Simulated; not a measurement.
# Ga2Se4Cd, PBE with spin-orbit coupling: a self-consistent calculation at fixed positions

Program: an electronic-structure code (development build), plane waves with its own PAW datasets. The cell is strained, with displaced atoms. It was generated, and needn't be a real material.

## Input

Lengths are in Å, energies in eV and positions fractional. Keys for the starting density, mixing and convergence are left out.

```yaml
crystal:
  lattice:
    - [-0.002798, 5.166354, -0.023733]
    - [5.1829, -0.002798, 0.112543]
    - [2.481187, 2.604735, -4.987681]
  atoms:
    - { symbol: Ga, position: [0.736141, 0.25274, 0.507226] }
    - { symbol: Se, position: [0.379834, 0.40459, 0.724288] }
    - { symbol: Se, position: [0.592328, 0.105382, 0.259074] }
    - { symbol: Se, position: [0.887115, 0.854751, 0.703915] }
    - { symbol: Se, position: [0.090206, 0.628071, 0.325967] }
    - { symbol: Ga, position: [0.509005, 0.500838, 0.995508] }
    - { symbol: Cd, position: [0.944191, 0.988314, 0.003089] }
kpoints:
  mp_grid: { grid: [4, 4, 4], shift: [0.0, 0.5, 0.5] }
magnetization:
  noncollinear: true
  spin_orbit: true
scf:
  occupations: { method: fermi_dirac, width: 0.0462 }
hamiltonian:
  pseudopotentials: { kind: paw_fr }
  xc: pbe
basis:
  ecutwfc: 420
```

## Result

- Free energy: -37699.2244 eV per cell, -5385.6035 eV per atom (its zero depends on the PAW datasets)
- Energy extrapolated to zero smearing: -37699.2244 eV per cell
- Valence electrons: 110
- k-points at the start of the run: 32
- Spin: spinor wavefunctions, with every site's spin moment under 0.01 μB

Electrons near each atom are the smooth valence density's integral over a sphere (radii in Å: Ga 1.40, Se 1.40, Cd 1.40). The spheres may overlap, only waves up to 11 Å⁻¹ are summed, and the values aren't ionic charges.

| Atom | Electrons |
|---|---|
| Ga 1 | 12.87 |
| Se 2 | 15.47 |
| Se 3 | 15.71 |
| Se 4 | 15.50 |
| Se 5 | 15.28 |
| Ga 6 | 12.63 |
| Cd 7 | 19.46 |

Long-wave Fourier components of the smooth valence density, as its integral over the cell times exp(-iG·r), in electrons:

| h k l | d, Å | Re | Im |
|---|---|---|---|
| 0 0 1 | 5.028 | 3.80 | 1.28 |
| 0 1 0 | 4.688 | 3.92 | -5.13 |
| 1 0 1 | 4.612 | 1.07 | -2.00 |
| 1 0 0 | 4.578 | 4.27 | 16.7 |
| 0 1 1 | 4.525 | 7.12 | 0.33 |
| 1 -1 0 | 3.659 | 14.5 | -1.85 |
| 1 1 1 | 3.656 | 13.6 | 1.91 |
| 1 -1 1 | 3.012 | 29.2 | 46.8 |
| 1 1 0 | 2.992 | 26.4 | 48.2 |
| 1 1 2 | 2.924 | 32.6 | -33.1 |
| 1 -1 -1 | 2.908 | 33.7 | -34.4 |
| 0 1 -1 | 2.872 | 8.28 | 9.94 |
| 1 0 2 | 2.824 | 13.1 | 15.6 |
| 1 0 -1 | 2.800 | -1.41 | -2.67 |

This state isn't known to be the ground state.
